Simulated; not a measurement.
# Ba4CuMn3F16, PBE: a self-consistent calculation at fixed positions

Program: an electronic-structure code (development build), plane waves with its own PAW datasets. The cell is a crystal's, with a point defect. It was generated, and needn't be a real material.

## Input

Lengths are in Å, energies in eV and positions fractional. Keys for the starting density, mixing and convergence are left out.

```yaml
crystal:
  lattice:
    - [8.388915, 0.011834, -0.019949]
    - [2.086644, -7.476983, -0.040726]
    - [0.014181, -0.028402, -5.880572]
  atoms:
    - { symbol: Ba, position: [0.410391, 0.313286, 0.53774] }
    - { symbol: Ba, position: [0.920732, 0.312488, 0.544877] }
    - { symbol: Ba, position: [0.08334, 0.686054, 0.026057] }
    - { symbol: Ba, position: [0.600283, 0.689994, 0.026933] }
    - { symbol: Cu, position: [0.21218, 0.156732, 0.991705] }
    - { symbol: Mn, position: [0.710805, 0.166738, 0.98266] }
    - { symbol: Mn, position: [0.290512, 0.840839, 0.496453] }
    - { symbol: Mn, position: [0.809363, 0.817217, 0.488369] }
    - { symbol: F, position: [0.178045, 0.326345, 0.295114] }
    - { symbol: F, position: [0.654392, 0.345273, 0.288516] }
    - { symbol: F, position: [0.317871, 0.67526, 0.792029] }
    - { symbol: F, position: [0.844179, 0.673142, 0.779551] }
    - { symbol: F, position: [0.150801, 0.41611, 0.793918] }
    - { symbol: F, position: [0.644078, 0.399745, 0.811678] }
    - { symbol: F, position: [0.36443, 0.584798, 0.303104] }
    - { symbol: F, position: [0.847345, 0.602474, 0.274785] }
    - { symbol: F, position: [0.233058, 0.072219, 0.65923] }
    - { symbol: F, position: [0.734776, 0.080746, 0.665282] }
    - { symbol: F, position: [0.272361, 0.919876, 0.155458] }
    - { symbol: F, position: [0.760556, 0.931114, 0.165046] }
    - { symbol: F, position: [0.453742, 0.166036, 0.957675] }
    - { symbol: F, position: [0.96115, 0.167786, 0.982831] }
    - { symbol: F, position: [0.027362, 0.850125, 0.484916] }
    - { symbol: F, position: [0.529002, 0.845419, 0.510192] }
kpoints:
  mp_grid: { grid: [3, 3, 3], shift: [0.0, 0.0, 0.5] }
magnetization:
  spin_polarized: false
scf:
  occupations: { method: cold, width: 0.0311 }
  lower_state_search: "off"
hamiltonian:
  pseudopotentials: { kind: paw }
  xc: pbe
total_charge: 1
basis:
  ecutwfc: 420
```

## Result

- Free energy: -55079.3795 eV per cell, -2294.9741 eV per atom (its zero depends on the PAW datasets)
- Energy extrapolated to zero smearing: -55079.3787 eV per cell
- Valence electrons: 215
- k-points at the start of the run: 14
- Spin: not polarised

Electrons near each atom are the smooth valence density's integral over a sphere (radii in Å: Ba 1.40, Cu 1.40, Mn 1.40, F 0.96). The spheres may overlap, only waves up to 11 Å⁻¹ are summed, and the values aren't ionic charges.

| Atom | Electrons |
|---|---|
| Ba 1 | 7.40 |
| Ba 2 | 7.33 |
| Ba 3 | 7.39 |
| Ba 4 | 7.36 |
| Cu 5 | 18.40 |
| Mn 6 | 14.32 |
| Mn 7 | 14.24 |
| Mn 8 | 14.40 |
| F 9 | 6.70 |
| F 10 | 6.67 |
| F 11 | 6.69 |
| F 12 | 6.72 |
| F 13 | 6.71 |
| F 14 | 6.71 |
| F 15 | 6.68 |
| F 16 | 6.71 |
| F 17 | 6.69 |
| F 18 | 6.67 |
| F 19 | 6.68 |
| F 20 | 6.68 |
| F 21 | 6.67 |
| F 22 | 6.67 |
| F 23 | 6.68 |
| F 24 | 6.65 |

Long-wave Fourier components of the smooth valence density, as its integral over the cell times exp(-iG·r), in electrons:

| h k l | d, Å | Re | Im |
|---|---|---|---|
| 1 0 0 | 8.083 | 2.06 | -5.38 |
| 0 1 0 | 7.480 | 20.3 | -3.11 |
| 1 1 0 | 6.411 | -3.50 | -2.00 |
| 0 0 1 | 5.880 | 4.99 | 4.49 |
| 1 -1 0 | 4.878 | 5.88 | -6.79 |
| 1 0 1 | 4.760 | 1.53 | -1.73 |
| 1 0 -1 | 4.751 | -1.28 | -2.57 |
| 0 1 1 | 4.644 | 13.7 | -35.9 |
| 0 1 -1 | 4.601 | -9.35 | -40.1 |
| 1 1 1 | 4.355 | -3.44 | -3.69 |
| 1 1 -1 | 4.312 | -1.23 | -3.74 |
| 2 0 0 | 4.042 | -55.0 | 2.33 |
| 2 1 0 | 4.036 | -54.6 | 4.78 |
| 1 2 0 | 3.804 | -4.14 | -5.42 |

This state isn't known to be the ground state.
